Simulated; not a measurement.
# Ni2B2, PBE: a self-consistent calculation at fixed positions

Program: an electronic-structure code (development build), plane waves with its own PAW datasets. The cell is a known structure type with other elements put in, then strained and with its atoms displaced. It was generated, and needn't be a real material.

## Input

Lengths are in Å, energies in eV and positions fractional. Keys for the starting density, mixing and convergence are left out.

```yaml
crystal:
  lattice:
    - [1.432063, 2.587354, -0.029831]
    - [-1.378837, 2.556624, -0.045542]
    - [0.022879, -0.063373, 4.153899]
  atoms:
    - { symbol: Ni, position: [0.98936, 0.040221, 0.987153] }
    - { symbol: Ni, position: [0.002593, 0.965699, 0.534926] }
    - { symbol: B, position: [0.391201, 0.246113, 0.205779] }
    - { symbol: B, position: [0.731477, 0.623811, 0.770529] }
kpoints:
  mp_grid: { grid: [7, 7, 4], shift: [0.0, 0.0, 0.0] }
magnetization:
  spin_polarized: false
scf:
  occupations: { method: fermi_dirac }
  lower_state_search: "off"
hamiltonian:
  pseudopotentials: { kind: paw }
  xc: pbe
basis:
  ecutwfc: 420
```

## Result

- Free energy: -11987.1741 eV per cell, -2996.7935 eV per atom (its zero depends on the PAW datasets)
- Energy extrapolated to zero smearing: -11987.1555 eV per cell
- Valence electrons: 42
- k-points at the start of the run: 99
- Spin: not polarised

Electrons near each atom are the smooth valence density's integral over a sphere (radii in Å: Ni 1.38, B 1.15). The spheres may overlap, only waves up to 11 Å⁻¹ are summed, and the values aren't ionic charges.

| Atom | Electrons |
|---|---|
| Ni 1 | 20.09 |
| Ni 2 | 19.38 |
| B 3 | 3.39 |
| B 4 | 3.86 |

Long-wave Fourier components of the smooth valence density, as the integral over the cell of the density times exp(-iG·r), in electrons:

| h k l | d, Å | Re | Im |
|---|---|---|---|
| 0 0 1 | 4.152 | 1.11 | 4.69 |
| 1 1 0 | 2.571 | 23.2 | 0.08 |
| 1 0 0 | 2.489 | 23.7 | 1.09 |
| 0 1 0 | 2.444 | 22.9 | -0.77 |
| 1 1 -1 | 2.216 | -0.67 | -7.54 |
| 1 1 1 | 2.157 | 0.73 | -0.89 |
| 1 0 -1 | 2.139 | 1.10 | -2.84 |
| 1 0 1 | 2.131 | -0.96 | 4.59 |
| 0 1 -1 | 2.129 | 1.39 | -7.88 |
| 0 1 1 | 2.084 | -1.18 | -2.43 |
| 0 0 2 | 2.076 | 19.2 | -3.04 |
| 1 1 -2 | 1.639 | 15.0 | 2.18 |
| 0 1 -2 | 1.602 | 14.5 | 1.85 |
| 1 0 -2 | 1.598 | 16.1 | 2.48 |

This state isn't known to be the ground state. Spin polarisation was switched off, and a magnetic state may lie much lower.
